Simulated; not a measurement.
# TeRb2Cl6, a composed functional: a self-consistent calculation at fixed positions

Program: an electronic-structure code (development build), plane waves with its own PAW datasets. The cell is disordered. It was generated, and needn't be a real material.

## Input

Lengths are in Å, energies in eV and positions fractional. Keys for the starting density, mixing and convergence are left out.

```yaml
crystal:
  lattice:
    - [6.156556, -0.632453, -0.504706]
    - [0.25605, 6.360559, -0.477314]
    - [-0.958786, -1.094858, 7.624255]
  atoms:
    - { symbol: Te, position: [0.612366, 0.531996, 0.42303] }
    - { symbol: Rb, position: [0.129532, 0.908715, 0.58095] }
    - { symbol: Rb, position: [0.334263, 0.51939, 0.953123] }
    - { symbol: Cl, position: [0.608648, 0.076319, 0.453126] }
    - { symbol: Cl, position: [0.249063, 0.030166, 0.189523] }
    - { symbol: Cl, position: [0.905468, 0.184626, 0.009304] }
    - { symbol: Cl, position: [0.799986, 0.87108, 0.161418] }
    - { symbol: Cl, position: [0.669741, 0.84132, 0.771999] }
    - { symbol: Cl, position: [0.77918, 0.388402, 0.74841] }
kpoints:
  mp_grid: { grid: [3, 3, 3], shift: [0.5, 0.5, 0.5] }
magnetization:
  spin_polarized: false
scf:
  occupations: { method: fermi_dirac }
  lower_state_search: "off"
hamiltonian:
  pseudopotentials: { kind: paw }
  xc: { exchange: pbe, correlation: pbe }
basis:
  ecutwfc: 420
```

## Result

- Free energy: -19995.3396 eV per cell, -2221.7044 eV per atom (its zero depends on the PAW datasets)
- Energy extrapolated to zero smearing: -19995.2494 eV per cell
- Valence electrons: 76
- k-points at the start of the run: 14
- Spin: not polarised

Electrons near each atom are the smooth valence density's integral over a sphere (radii in Å: Te 1.40, Rb 1.40, Cl 1.28). The spheres may overlap, only waves up to 11 Å⁻¹ are summed, and the values aren't ionic charges.

| Atom | Electrons |
|---|---|
| Te 1 | 13.78 |
| Rb 2 | 7.44 |
| Rb 3 | 7.44 |
| Cl 4 | 6.05 |
| Cl 5 | 6.06 |
| Cl 6 | 6.04 |
| Cl 7 | 6.08 |
| Cl 8 | 6.08 |
| Cl 9 | 6.08 |

Long-wave Fourier components of the smooth valence density, as the integral over the cell of the density times exp(-iG·r), in electrons:

| h k l | d, Å | Re | Im |
|---|---|---|---|
| 0 0 1 | 7.412 | -5.30 | -1.77 |
| 0 1 0 | 6.197 | 1.88 | 3.74 |
| 1 0 0 | 6.068 | -8.65 | 15.6 |
| 0 1 -1 | 5.419 | 2.55 | -0.28 |
| 1 0 -1 | 5.254 | 13.0 | -11.2 |
| 1 -1 0 | 4.572 | 12.4 | -1.76 |
| 0 1 1 | 4.286 | 1.91 | -8.23 |
| 1 0 1 | 4.284 | 8.15 | -3.70 |
| 1 1 -1 | 4.172 | -3.67 | 6.15 |
| 1 1 0 | 4.132 | 12.4 | -8.64 |
| 1 -1 1 | 3.923 | -5.68 | 9.96 |
| 1 -1 -1 | 3.861 | 3.30 | 25.6 |
| 0 0 2 | 3.706 | 7.41 | 3.47 |
| 0 1 -2 | 3.570 | -8.53 | 14.2 |

This state isn't known to be the ground state.
